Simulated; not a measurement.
# CsHgF3, a composed functional: a self-consistent calculation at fixed positions

Program: an electronic-structure code (development build), plane waves with its own PAW datasets. The cell is a known structure type with other elements put in, then strained and with its atoms displaced. It was generated, and needn't be a real material.

## Input

Lengths are in Å, energies in eV and positions fractional. Keys for the starting density, mixing and convergence are left out.

```yaml
crystal:
  lattice:
    - [4.565085, 0.014292, -0.005376]
    - [0.014292, 4.591414, -0.013409]
    - [-0.005376, -0.013409, 4.541481]
  atoms:
    - { symbol: Cs, position: [0.936507, 0.035715, 0.021319] }
    - { symbol: Hg, position: [0.540282, 0.481939, 0.529569] }
    - { symbol: F, position: [0.00319, 0.469972, 0.482152] }
    - { symbol: F, position: [0.498559, 0.020959, 0.496352] }
    - { symbol: F, position: [0.5087, 0.549314, 0.01176] }
kpoints:
  mp_grid: { grid: [4, 4, 4], shift: [0.5, 0.0, 0.5] }
magnetization:
  spin_polarized: false
scf:
  occupations: { method: fermi_dirac }
  lower_state_search: "off"
hamiltonian:
  pseudopotentials: { kind: paw }
  xc: { exchange: r2scan, correlation: pbe }
basis:
  ecutwfc: 500
```

## Result

- Free energy: -21942.7932 eV per cell, -4388.5586 eV per atom (its zero depends on the PAW datasets)
- Energy extrapolated to zero smearing: -21942.7932 eV per cell
- Valence electrons: 50
- k-points at the start of the run: 32
- Spin: not polarised

Electrons near each atom are the smooth valence density's integral over a sphere (radii in Å: Cs 1.40, Hg 1.40, F 0.96). The spheres may overlap, only waves up to 11 Å⁻¹ are summed, and the values aren't ionic charges.

| Atom | Electrons |
|---|---|
| Cs 1 | 6.71 |
| Hg 2 | 18.46 |
| F 3 | 6.73 |
| F 4 | 6.73 |
| F 5 | 6.72 |

Long-wave Fourier components of the smooth valence density, as the integral over the cell of the density times exp(-iG·r), in electrons:

| h k l | d, Å | Re | Im |
|---|---|---|---|
| 0 1 0 | 4.591 | -16.6 | -3.09 |
| 1 0 0 | 4.565 | -16.9 | 6.22 |
| 0 0 1 | 4.541 | -16.7 | 0.87 |
| 1 1 0 | 3.247 | 10.5 | -3.58 |
| 0 1 -1 | 3.238 | 10.5 | 6.26 |
| 1 -1 0 | 3.227 | 9.34 | -0.88 |
| 1 0 -1 | 3.223 | 10.4 | 1.42 |
| 0 1 1 | 3.219 | 10.8 | 2.34 |
| 1 0 1 | 3.216 | 9.52 | -4.31 |
| 1 1 -1 | 2.649 | 6.03 | -1.78 |
| 1 1 1 | 2.634 | 6.25 | 2.41 |
| 1 -1 1 | 2.634 | 7.60 | 8.15 |
| 1 -1 -1 | 2.628 | 5.38 | 4.12 |
| 0 2 0 | 2.296 | 23.0 | -0.57 |

This state isn't known to be the ground state.
